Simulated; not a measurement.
# Cl8, r2SCAN: a self-consistent calculation at fixed positions

Program: an electronic-structure code (development build), plane waves with its own PAW datasets. The cell is a known structure type with other elements put in, then strained and with its atoms displaced. It was generated, and needn't be a real material.

## Input

Lengths are in Å, energies in eV and positions fractional. Keys for the starting density, mixing and convergence are left out.

```yaml
crystal:
  lattice:
    - [5.423805, 0.030745, 0.107375]
    - [-2.335106, 6.551132, 3.806498]
    - [0.888576, -3.355343, 3.888305]
  atoms:
    - { symbol: Cl, position: [0.97184, 0.174725, 0.791584] }
    - { symbol: Cl, position: [0.012705, 0.799897, 0.209025] }
    - { symbol: Cl, position: [0.293746, 0.137652, 0.119377] }
    - { symbol: Cl, position: [0.764738, 0.861116, 0.84884] }
    - { symbol: Cl, position: [0.209721, 0.461443, 0.848192] }
    - { symbol: Cl, position: [0.724286, 0.560721, 0.239079] }
    - { symbol: Cl, position: [0.236251, 0.816238, 0.417267] }
    - { symbol: Cl, position: [0.67687, 0.199875, 0.555448] }
kpoints:
  mp_grid: { grid: [4, 3, 4], shift: [0.5, 0.5, 0.5] }
magnetization:
  spin_polarized: false
scf:
  occupations: { method: fermi_dirac }
  lower_state_search: "off"
hamiltonian:
  pseudopotentials: { kind: paw }
  xc: r2scan
basis:
  ecutwfc: 500
```

## Result

- Free energy: -8665.0425 eV per cell, -1083.1303 eV per atom (its zero depends on the PAW datasets)
- Energy extrapolated to zero smearing: -8665.0390 eV per cell
- Valence electrons: 56
- k-points at the start of the run: 24
- Spin: not polarised

Electrons near each atom are the smooth valence density's integral over a sphere (radii in Å: Cl 1.28). The spheres may overlap, only waves up to 11 Å⁻¹ are summed, and the values aren't ionic charges.

| Atom | Electrons |
|---|---|
| Cl 1 | 5.97 |
| Cl 2 | 6.74 |
| Cl 3 | 6.05 |
| Cl 4 | 6.11 |
| Cl 5 | 6.08 |
| Cl 6 | 6.12 |
| Cl 7 | 6.66 |
| Cl 8 | 6.02 |

Long-wave Fourier components of the smooth valence density, as its integral over the cell times exp(-iG·r), in electrons:

| h k l | d, Å | Re | Im |
|---|---|---|---|
| 0 1 0 | 7.482 | 5.33 | 0.85 |
| 1 0 0 | 5.165 | 8.04 | 0.33 |
| 0 0 1 | 5.039 | 3.73 | -1.00 |
| 1 -1 0 | 4.856 | 2.96 | -3.91 |
| 0 1 -1 | 4.587 | -10.7 | -1.81 |
| 1 -1 1 | 4.006 | -9.00 | 3.30 |
| 0 1 1 | 3.864 | 7.59 | 0.58 |
| 1 0 1 | 3.860 | 0.22 | -0.83 |
| 1 1 0 | 3.827 | 1.06 | 3.17 |
| 0 2 0 | 3.741 | -6.56 | -1.30 |
| 1 -2 0 | 3.470 | -6.10 | -4.08 |
| 1 0 -1 | 3.398 | 6.14 | -3.91 |
| 0 2 -1 | 3.308 | 8.03 | -1.15 |
| 1 -2 1 | 3.275 | 10.0 | 3.38 |

This state isn't known to be the ground state.
